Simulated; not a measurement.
# Sn9Y3, PBE: a self-consistent calculation at fixed positions

Program: an electronic-structure code (development build), plane waves with its own PAW datasets. The cell is a slab in vacuum. It was generated, and needn't be a real material.

## Input

Lengths are in Å, energies in eV and positions fractional. Keys for the starting density, mixing and convergence are left out.

```yaml
crystal:
  lattice:
    - [4.66891, 0.0, 0.0]
    - [0.063799, -4.683708, 0.0]
    - [0.0, 0.0, 22.97457]
  atoms:
    - { symbol: Sn, position: [0.469812, 0.496769, 0.154883] }
    - { symbol: Sn, position: [0.468426, 0.521091, 0.359351] }
    - { symbol: Sn, position: [0.475639, 0.510848, 0.562124] }
    - { symbol: Sn, position: [0.496367, 0.003696, 0.054746] }
    - { symbol: Sn, position: [0.484254, 0.014713, 0.256056] }
    - { symbol: Sn, position: [0.465162, 0.024675, 0.453591] }
    - { symbol: Sn, position: [0.008673, 0.503745, 0.053429] }
    - { symbol: Sn, position: [0.988681, 0.516716, 0.252779] }
    - { symbol: Sn, position: [0.973871, 0.512113, 0.45626] }
    - { symbol: "Y", position: [0.994634, 0.992354, 0.153157] }
    - { symbol: "Y", position: [0.971914, 0.022106, 0.355565] }
    - { symbol: "Y", position: [0.957999, 0.011524, 0.559915] }
kpoints:
  mp_grid: { grid: [4, 4, 1], shift: [0.0, 0.0, 0.0] }
magnetization:
  spin_polarized: false
scf:
  occupations: { method: fermi_dirac }
  lower_state_search: "off"
hamiltonian:
  pseudopotentials: { kind: paw }
  xc: pbe
basis:
  ecutwfc: 420
```

## Result

- Free energy: -65767.0882 eV per cell, -5480.5907 eV per atom (its zero depends on the PAW datasets)
- Energy extrapolated to zero smearing: -65766.9500 eV per cell
- Valence electrons: 159
- k-points at the start of the run: 10
- Spin: not polarised

Electrons near each atom are the smooth valence density's integral over a sphere (radii in Å: Sn 1.40, Y 1.40). The spheres may overlap, only waves up to 11 Å⁻¹ are summed, and the values aren't ionic charges.

| Atom | Electrons |
|---|---|
| Sn 1 | 12.25 |
| Sn 2 | 12.26 |
| Sn 3 | 12.19 |
| Sn 4 | 12.15 |
| Sn 5 | 12.24 |
| Sn 6 | 12.24 |
| Sn 7 | 12.14 |
| Sn 8 | 12.24 |
| Sn 9 | 12.23 |
| Y 10 | 8.90 |
| Y 11 | 8.88 |
| Y 12 | 8.77 |

Long-wave Fourier components of the smooth valence density, as its integral over the cell times exp(-iG·r), in electrons:

| h k l | d, Å | Re | Im |
|---|---|---|---|
| 0 0 1 | 22.975 | -25.6 | -74.9 |
| 0 0 2 | 11.487 | 20.2 | -16.4 |
| 0 0 3 | 7.658 | -12.1 | -10.1 |
| 0 0 4 | 5.744 | 5.40 | -19.6 |
| 0 1 0 | 4.684 | -9.70 | 0.01 |
| 1 0 0 | 4.668 | -9.38 | -3.99 |
| 0 0 5 | 4.595 | 4.06 | -10.4 |
| 0 1 1 | 4.589 | 3.53 | 3.77 |
| 0 1 -1 | 4.589 | 3.14 | -2.79 |
| 1 0 1 | 4.575 | 0.82 | 2.45 |
| 1 0 -1 | 4.575 | 6.61 | -4.45 |
| 0 1 2 | 4.337 | -0.45 | 2.06 |
| 0 1 -2 | 4.337 | -1.32 | -3.56 |
| 1 0 2 | 4.325 | -1.17 | 1.95 |

This state isn't known to be the ground state.
